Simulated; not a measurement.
# Ba5Cd2Sb4O2, r2SCAN: a self-consistent calculation at fixed positions

Program: an electronic-structure code (development build), plane waves with its own PAW datasets. The cell is strained, with displaced atoms. It was generated, and needn't be a real material.

## Input

Lengths are in Å, energies in eV and positions fractional. Keys for the starting density, mixing and convergence are left out.

```yaml
crystal:
  lattice:
    - [0.054537, 4.671299, 0.018239]
    - [8.3251, -2.240214, 0.040501]
    - [-0.358898, 2.298461, -8.729291]
  atoms:
    - { symbol: Ba, position: [0.045543, 0.343708, 0.295019] }
    - { symbol: Ba, position: [0.950432, 0.655808, 0.7144] }
    - { symbol: Ba, position: [0.292982, 0.95292, 0.354031] }
    - { symbol: Ba, position: [0.711774, 0.04446, 0.652338] }
    - { symbol: Ba, position: [0.998456, 0.002732, 0.009233] }
    - { symbol: Cd, position: [0.259266, 0.396738, 0.874287] }
    - { symbol: Cd, position: [0.718969, 0.591182, 0.121] }
    - { symbol: Sb, position: [0.375774, 0.723442, 0.987552] }
    - { symbol: Sb, position: [0.642357, 0.277708, 0.013082] }
    - { symbol: Sb, position: [0.417349, 0.358526, 0.572807] }
    - { symbol: Sb, position: [0.588214, 0.633081, 0.440015] }
    - { symbol: O, position: [0.123145, 0.946603, 0.687383] }
    - { symbol: O, position: [0.882675, 0.052388, 0.296874] }
kpoints:
  mp_grid: { grid: [4, 2, 2], shift: [0.5, 0.0, 0.5] }
magnetization:
  spin_polarized: false
scf:
  occupations: { method: cold, width: 0.0141 }
  lower_state_search: "off"
hamiltonian:
  pseudopotentials: { kind: paw }
  xc: r2scan
basis:
  ecutwfc: 500
```

## Result

- Free energy: -73505.3107 eV per cell, -5654.2547 eV per atom (its zero depends on the PAW datasets)
- Energy extrapolated to zero smearing: -73505.3107 eV per cell
- Valence electrons: 162
- k-points at the start of the run: 8
- Spin: not polarised

Electrons near each atom are the smooth valence density's integral over a sphere (radii in Å: Ba 1.40, Cd 1.40, Sb 1.40, O 0.95). The spheres may overlap, only waves up to 11 Å⁻¹ are summed, and the values aren't ionic charges.

| Atom | Electrons |
|---|---|
| Ba 1 | 7.47 |
| Ba 2 | 7.48 |
| Ba 3 | 7.43 |
| Ba 4 | 7.45 |
| Ba 5 | 7.48 |
| Cd 6 | 18.90 |
| Cd 7 | 18.88 |
| Sb 8 | 13.34 |
| Sb 9 | 13.36 |
| Sb 10 | 13.37 |
| Sb 11 | 13.34 |
| O 12 | 5.67 |
| O 13 | 5.68 |

Long-wave Fourier components of the smooth valence density, as its integral over the cell times exp(-iG·r), in electrons:

| h k l | d, Å | Re | Im |
|---|---|---|---|
| 0 0 1 | 8.736 | 19.4 | 1.02 |
| 0 1 0 | 8.340 | -27.2 | -1.60 |
| 0 1 -1 | 6.189 | -20.8 | 0.08 |
| 0 1 1 | 5.887 | -4.13 | -1.21 |
| 1 0 0 | 4.402 | -17.4 | 1.05 |
| 0 0 2 | 4.368 | 22.6 | -2.11 |
| 1 0 1 | 4.358 | 25.1 | 1.37 |
| 1 -1 1 | 4.338 | -13.4 | 2.24 |
| 1 -1 0 | 4.325 | 30.8 | 0.60 |
| 0 2 0 | 4.170 | 5.05 | 0.78 |
| 0 1 -2 | 3.951 | -19.8 | 1.69 |
| 0 2 -1 | 3.839 | 9.85 | 2.28 |
| 0 1 2 | 3.792 | -8.31 | 0.78 |
| 0 2 1 | 3.692 | -32.1 | -2.19 |

This state isn't known to be the ground state.
